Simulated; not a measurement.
# Al4Si4Li4, PBE: a self-consistent calculation at fixed positions

Program: an electronic-structure code (development build), plane waves with its own PAW datasets. The cell is a crystal's, with a point defect. It was generated, and needn't be a real material.

## Input

Lengths are in Å, energies in eV and positions fractional. Keys for the starting density, mixing and convergence are left out.

```yaml
crystal:
  lattice:
    - [-2.992798, 2.960786, 5.985063]
    - [2.984974, -2.996533, 5.999025]
    - [2.998913, 2.988686, -0.010893]
  atoms:
    - { symbol: Al, position: [0.000963, 0.002981, 0.005163] }
    - { symbol: Al, position: [0.994973, 0.513817, 0.508681] }
    - { symbol: Al, position: [0.49053, 0.008029, 0.494988] }
    - { symbol: Al, position: [0.505028, 0.501853, 0.996284] }
    - { symbol: Si, position: [0.253946, 0.250371, 0.995644] }
    - { symbol: Li, position: [0.255754, 0.750728, 0.495913] }
    - { symbol: Li, position: [0.740559, 0.258643, 0.50546] }
    - { symbol: Li, position: [0.744849, 0.746897, 0.006077] }
    - { symbol: Si, position: [0.120709, 0.115787, 0.517938] }
    - { symbol: Si, position: [0.12918, 0.618153, 0.995331] }
    - { symbol: Si, position: [0.631814, 0.127642, 0.993297] }
    - { symbol: Li, position: [0.623057, 0.625386, 0.496215] }
kpoints:
  mp_grid: { grid: [3, 3, 4], shift: [0.5, 0.5, 0.5] }
magnetization:
  spin_polarized: false
scf:
  occupations: { method: fermi_dirac }
  lower_state_search: "off"
hamiltonian:
  pseudopotentials: { kind: paw }
  xc: pbe
basis:
  ecutwfc: 420
```

## Result

- Free energy: -5510.7897 eV per cell, -459.2325 eV per atom (its zero depends on the PAW datasets)
- Energy extrapolated to zero smearing: -5510.7096 eV per cell
- Valence electrons: 40
- k-points at the start of the run: 18
- Spin: not polarised

Electrons near each atom are the smooth valence density's integral over a sphere (radii in Å: Al 1.40, Si 1.40, Li 1.40). The spheres may overlap, only waves up to 11 Å⁻¹ are summed, and the values aren't ionic charges.

| Atom | Electrons |
|---|---|
| Al 1 | 2.10 |
| Al 2 | 2.00 |
| Al 3 | 2.01 |
| Al 4 | 1.99 |
| Si 5 | 3.19 |
| Li 6 | 2.85 |
| Li 7 | 2.85 |
| Li 8 | 2.77 |
| Si 9 | 3.42 |
| Si 10 | 3.41 |
| Si 11 | 3.39 |
| Li 12 | 3.02 |

Long-wave Fourier components of the smooth valence density, as its integral over the cell times exp(-iG·r), in electrons:

| h k l | d, Å | Re | Im |
|---|---|---|---|
| 0 1 0 | 6.911 | 0.12 | -0.75 |
| 1 0 0 | 6.889 | -0.03 | -0.75 |
| 1 1 0 | 5.992 | 0.05 | 0.12 |
| 0 0 1 | 4.234 | -0.28 | 0.36 |
| 1 -1 0 | 4.220 | 0.02 | -0.35 |
| 1 0 -1 | 3.616 | 0.26 | -0.01 |
| 1 2 0 | 3.615 | 0.80 | -0.60 |
| 0 1 -1 | 3.610 | -0.21 | -0.12 |
| 0 1 1 | 3.610 | 0.64 | 0.00 |
| 2 1 0 | 3.606 | 0.24 | -0.05 |
| 1 0 1 | 3.598 | 0.56 | 0.39 |
| 1 1 -1 | 3.466 | -4.31 | 6.53 |
| 0 2 0 | 3.455 | -3.94 | -6.78 |
| 1 1 1 | 3.449 | -4.31 | 6.58 |

This state isn't known to be the ground state.
